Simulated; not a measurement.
# OH3Ba2, PBE: a self-consistent calculation at fixed positions

Program: an electronic-structure code (development build), plane waves with its own PAW datasets. The cell is a slab in vacuum. It was generated, and needn't be a real material.

## Input

Lengths are in Å, energies in eV and positions fractional. Keys for the starting density, mixing and convergence are left out.

```yaml
crystal:
  lattice:
    - [4.254542, 0.0, 0.0]
    - [1.961411, 3.635981, 0.0]
    - [0.0, 0.0, 21.72226246]
  atoms:
    - { symbol: O, position: [0.937265, 0.060518, 0.38393063] }
    - { symbol: H, position: [0.416686, 0.204837, 0.59912485] }
    - { symbol: H, position: [0.719278, 0.641109, 0.49932404] }
    - { symbol: H, position: [0.060201, 0.96044, 0.54423136] }
    - { symbol: Ba, position: [0.355829, 0.300445, 0.47710878] }
    - { symbol: Ba, position: [0.767739, 0.618794, 0.61606937] }
kpoints:
  mp_grid: { grid: [5, 5, 1], shift: [0.0, 0.0, 0.0] }
magnetization:
  spin_polarized: false
scf:
  occupations: { method: fermi_dirac }
hamiltonian:
  pseudopotentials: { kind: paw }
  xc: pbe
basis:
  ecutwfc: 420
```

## Result

- Free energy: -12512.4529 eV per cell, -2085.4088 eV per atom (its zero depends on the PAW datasets)
- Energy extrapolated to zero smearing: -12512.3158 eV per cell
- Valence electrons: 29
- k-points at the start of the run: 13
- Spin: not polarised

Electrons near each atom are the smooth valence density's integral over a sphere (radii in Å: O 0.95, H 0.66, Ba 1.40). The spheres may overlap, only waves up to 11 Å⁻¹ are summed, and the values aren't ionic charges.

| Atom | Electrons |
|---|---|
| O 1 | 5.24 |
| H 2 | 0.68 |
| H 3 | 0.67 |
| H 4 | 0.61 |
| Ba 5 | 7.36 |
| Ba 6 | 7.42 |

Long-wave Fourier components of the smooth valence density, as its integral over the cell times exp(-iG·r), in electrons:

| h k l | d, Å | Re | Im |
|---|---|---|---|
| 0 0 1 | 21.722 | -24.1 | 1.78 |
| 0 0 2 | 10.861 | 12.5 | -1.93 |
| 0 0 3 | 7.241 | -0.68 | 0.38 |
| 0 0 4 | 5.431 | -5.76 | 1.64 |
| 0 0 5 | 4.345 | 5.19 | -2.89 |
| 1 0 0 | 3.744 | 2.01 | 3.06 |
| 1 0 1 | 3.690 | -2.91 | -4.04 |
| 1 0 -1 | 3.690 | 1.12 | 1.06 |
| 0 1 0 | 3.636 | 0.23 | -3.09 |
| 0 0 6 | 3.620 | -0.03 | 2.99 |
| 1 1 0 | 3.599 | -1.48 | 0.70 |
| 0 1 1 | 3.586 | -3.31 | -1.54 |
| 0 1 -1 | 3.586 | 3.45 | 7.86 |
| 1 1 1 | 3.550 | 3.82 | -6.58 |

This state isn't known to be the ground state.
